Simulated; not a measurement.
# Mo2Ir4, r2SCANh: a self-consistent calculation at fixed positions

Program: an electronic-structure code (development build), plane waves with its own PAW datasets. The cell is a known structure type with other elements put in, at an estimated volume. It was generated, and needn't be a real material.

## Input

Lengths are in Å, energies in eV and positions fractional. Keys for the starting density, mixing and convergence are left out.

```yaml
crystal:
  lattice:
    - [0.0, 3.47073, 3.47073]
    - [3.47073, 0.0, 3.47073]
    - [3.47073, 3.47073, 0.0]
  atoms:
    - { symbol: Mo, position: [0.0, 0.0, 0.0] }
    - { symbol: Mo, position: [0.25, 0.25, 0.25] }
    - { symbol: Ir, position: [0.625, 0.625, 0.625] }
    - { symbol: Ir, position: [0.125, 0.625, 0.625] }
    - { symbol: Ir, position: [0.625, 0.625, 0.125] }
    - { symbol: Ir, position: [0.625, 0.125, 0.625] }
kpoints:
  mp_grid: { grid: [3, 3, 3], shift: [0, 0, 0] }
magnetization:
  spin_polarized: false
scf:
  occupations: { method: gaussian, width: 0.021 }
hamiltonian:
  pseudopotentials: { kind: paw }
  xc: r2scanh
basis:
  ecutwfc: 500
```

## Result

The hybrid ran on the mesh above. Its free energy and density were then corrected to a 5×5×5 mesh, by adding the change that an r2SCAN run showed between the two meshes.

- Free energy: -57720.3513 eV per cell, -9620.0586 eV per atom (its zero depends on the PAW datasets)
- Valence electrons: 96
- k-points at the start of the run: 4
- Spin: not polarised

Electrons near each atom are the smooth valence density's integral over a sphere (radii in Å: Mo 1.40, Ir 1.40). The spheres may overlap, only waves up to 11 Å⁻¹ are summed, and the values aren't ionic charges.

| Atom | Electrons |
|---|---|
| Mo 1 | 12.61 |
| Mo 2 | 12.61 |
| Ir 3 | 16.85 |
| Ir 4 | 16.85 |
| Ir 5 | 16.85 |
| Ir 6 | 16.85 |

Long-wave Fourier components of the smooth valence density, as its integral over the cell times exp(-iG·r), in electrons:

| h k l | d, Å | Re | Im |
|---|---|---|---|
| 0 1 0 | 4.008 | -7.77 | 7.77 |
| 1 0 0 | 4.008 | -7.77 | 7.77 |
| 1 1 1 | 4.008 | -7.77 | -7.77 |
| 0 0 1 | 4.008 | -7.77 | 7.77 |
| 0 1 -1 | 2.454 | 11.8 | 0.00 |
| 1 0 -1 | 2.454 | 11.8 | 0.00 |
| 1 1 2 | 2.454 | 11.8 | 0.00 |
| 1 2 1 | 2.454 | 11.8 | 0.00 |
| 1 -1 0 | 2.454 | 11.8 | 0.00 |
| 2 1 1 | 2.454 | 11.8 | 0.00 |
| 0 2 1 | 2.093 | 13.4 | 13.4 |
| 1 2 2 | 2.093 | 13.4 | -13.4 |
| 2 0 1 | 2.093 | 13.4 | 13.4 |
| 2 1 2 | 2.093 | 13.4 | -13.4 |

This state isn't known to be the ground state.
